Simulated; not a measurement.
# Cu4Si4Tm2, PBE +U: a self-consistent calculation at fixed positions

Program: an electronic-structure code (development build), plane waves with its own PAW datasets. The cell is a known structure type with other elements put in, at an estimated volume. It was generated, and needn't be a real material.

## Input

Lengths are in Å, energies in eV and positions fractional. Keys for the starting density, mixing and convergence are left out.

```yaml
crystal:
  lattice:
    - [4.02583108, 4.02583108, 0.0]
    - [6.03874662, 2.01291554, -4.89394603]
    - [2.01291554, 6.03874662, -4.89394603]
  atoms:
    - { symbol: Cu, position: [0.25, 0.0, 0.5], spin: 1.0 }
    - { symbol: Cu, position: [0.75, 0.5, 0.0], spin: 1.0 }
    - { symbol: Cu, position: [0.25, 0.5, 0.0], spin: 1.0 }
    - { symbol: Cu, position: [0.75, 0.0, 0.5], spin: 1.0 }
    - { symbol: Si, position: [0.25, 0.125, 0.125] }
    - { symbol: Si, position: [0.75, 0.625, 0.625] }
    - { symbol: Si, position: [0.25, 0.375, 0.375] }
    - { symbol: Si, position: [0.75, 0.875, 0.875] }
    - { symbol: Tm, position: [0.0, 0.0, 0.0], spin: 2.0 }
    - { symbol: Tm, position: [0.5, 0.5, 0.5], spin: 2.0 }
kpoints:
  mp_grid: { grid: [5, 4, 4], shift: [0.0, 0.0, 0.0] }
magnetization:
  spin_polarized: true
scf:
  occupations: { method: fermi_dirac }
hamiltonian:
  pseudopotentials: { kind: paw }
  xc: pbe
  hubbard:
    projectors: all-electron-ortho-atomic
    sites:
      - { species: Cu, l: d, u_eff: 2.44 }
      - { species: Tm, l: f, u_eff: 4.2 }
basis:
  ecutwfc: 420
```

## Result

- Free energy: -54869.4169 eV per cell, -5486.9417 eV per atom (its zero depends on the PAW datasets)
- Energy extrapolated to zero smearing: -54869.3135 eV per cell
- Valence electrons: 138
- k-points at the start of the run: 42 (the crystal's symmetry wasn't imposed)
- Spin: collinear
- Total spin moment of the cell: about 2.9 μB

Electrons near each atom are the smooth valence density's integral over a sphere (radii in Å: Cu 1.40, Si 1.40, Tm 1.40). The spheres may overlap, only waves up to 11 Å⁻¹ are summed, and the values aren't ionic charges. The spin moments are the program's own, from other spheres that don't overlap.

| Atom | Electrons | Spin moment, μB |
|---|---|---|
| Cu 1 | 18.85 | 0.00 |
| Cu 2 | 18.85 | 0.00 |
| Cu 3 | 18.85 | 0.00 |
| Cu 4 | 18.85 | 0.00 |
| Si 5 | 3.60 | 0.00 |
| Si 6 | 3.60 | 0.00 |
| Si 7 | 3.60 | 0.00 |
| Si 8 | 3.60 | 0.00 |
| Tm 9 | 20.81 | 1.44 |
| Tm 10 | 20.81 | 1.44 |

Long-wave Fourier components of the smooth valence density, as its integral over the cell times exp(-iG·r), in electrons:

| h k l | d, Å | Re | Im |
|---|---|---|---|
| 0 1 1 | 4.894 | -29.2 | 0.00 |
| 1 1 0 | 3.723 | 30.1 | 0.00 |
| 1 0 1 | 3.723 | 30.1 | 0.00 |
| 1 1 2 | 3.723 | 30.1 | 0.00 |
| 1 2 1 | 3.723 | 30.1 | 0.00 |
| 0 1 -1 | 2.847 | -22.8 | 0.00 |
| 2 2 2 | 2.847 | -22.8 | 0.00 |
| 1 0 -1 | 2.535 | 29.8 | 0.00 |
| 1 3 2 | 2.535 | 29.8 | 0.00 |
| 1 2 3 | 2.535 | 29.8 | 0.00 |
| 1 -1 0 | 2.535 | 29.8 | 0.00 |
| 0 0 2 | 2.461 | 80.1 | 0.00 |
| 0 2 0 | 2.461 | 80.1 | 0.00 |
| 2 1 1 | 2.461 | 80.1 | 0.00 |

This state isn't known to be the ground state. An open f shell has many self-consistent states, and a run often ends in a higher one.
